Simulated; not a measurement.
# ReKSe2, HSE06: a self-consistent calculation at fixed positions

Program: an electronic-structure code (development build), plane waves with its own PAW datasets. The cell is a known structure type with other elements put in, at an estimated volume. It was generated, and needn't be a real material.

## Input

Lengths are in Å, energies in eV and positions fractional. Keys for the starting density, mixing and convergence are left out.

```yaml
crystal:
  lattice:
    - [1.991437, 3.449264, 0.0]
    - [-1.991437, 3.449264, 0.0]
    - [0.0, -2.299509, 7.103219]
  atoms:
    - { symbol: Re, position: [0.0, 0.0, 0.0], spin: 2.0 }
    - { symbol: K, position: [0.5, 0.5, 0.5] }
    - { symbol: Se, position: [0.73773, 0.73773, 0.21319] }
    - { symbol: Se, position: [0.26227, 0.26227, 0.78681] }
kpoints:
  mp_grid: { grid: [3, 3, 2], shift: [0, 0, 0] }
magnetization:
  spin_polarized: true
scf:
  occupations: { method: fermi_dirac }
hamiltonian:
  pseudopotentials: { kind: paw }
  xc: hse06
basis:
  ecutwfc: 420
```

## Result

The hybrid ran on the mesh above. Its free energy and density were then corrected to a 5×5×3 mesh, by adding the change that a PBE run showed between the two meshes.

- Free energy: -23349.6632 eV per cell, -5837.4158 eV per atom (its zero depends on the PAW datasets)
- Valence electrons: 56
- k-points at the start of the run: 8
- Spin: collinear
- Total spin moment of the cell: about 2.0 μB

Electrons near each atom are the smooth valence density's integral over a sphere (radii in Å: Re 1.40, K 1.40, Se 1.40). The spheres may overlap, only waves up to 11 Å⁻¹ are summed, and the values aren't ionic charges. The spin moments are the program's own, from other spheres that don't overlap.

| Atom | Electrons | Spin moment, μB |
|---|---|---|
| Re 1 | 13.12 | 1.73 |
| K 2 | 7.92 | 0.00 |
| Se 3 | 15.03 | -0.01 |
| Se 4 | 15.03 | -0.01 |

Long-wave Fourier components of the smooth valence density, as its integral over the cell times exp(-iG·r), in electrons:

| h k l | d, Å | Re | Im |
|---|---|---|---|
| 0 0 1 | 7.103 | 12.2 | 0.00 |
| 0 0 2 | 3.552 | -6.32 | 0.00 |
| 1 0 0 | 3.405 | 1.82 | 0.00 |
| 0 1 0 | 3.405 | 1.82 | 0.00 |
| 1 1 -1 | 3.405 | 1.82 | 0.00 |
| 1 0 -1 | 3.282 | -8.40 | 0.00 |
| 0 1 -1 | 3.282 | -8.40 | 0.00 |
| 1 1 0 | 3.282 | -8.40 | 0.00 |
| 1 0 1 | 2.895 | 32.9 | 0.00 |
| 0 1 1 | 2.895 | 32.9 | 0.00 |
| 1 1 -2 | 2.895 | 32.9 | 0.00 |
| 0 1 -2 | 2.681 | -4.89 | 0.00 |
| 1 0 -2 | 2.681 | -4.89 | 0.00 |
| 1 1 1 | 2.681 | -4.88 | 0.00 |

This state isn't known to be the ground state.
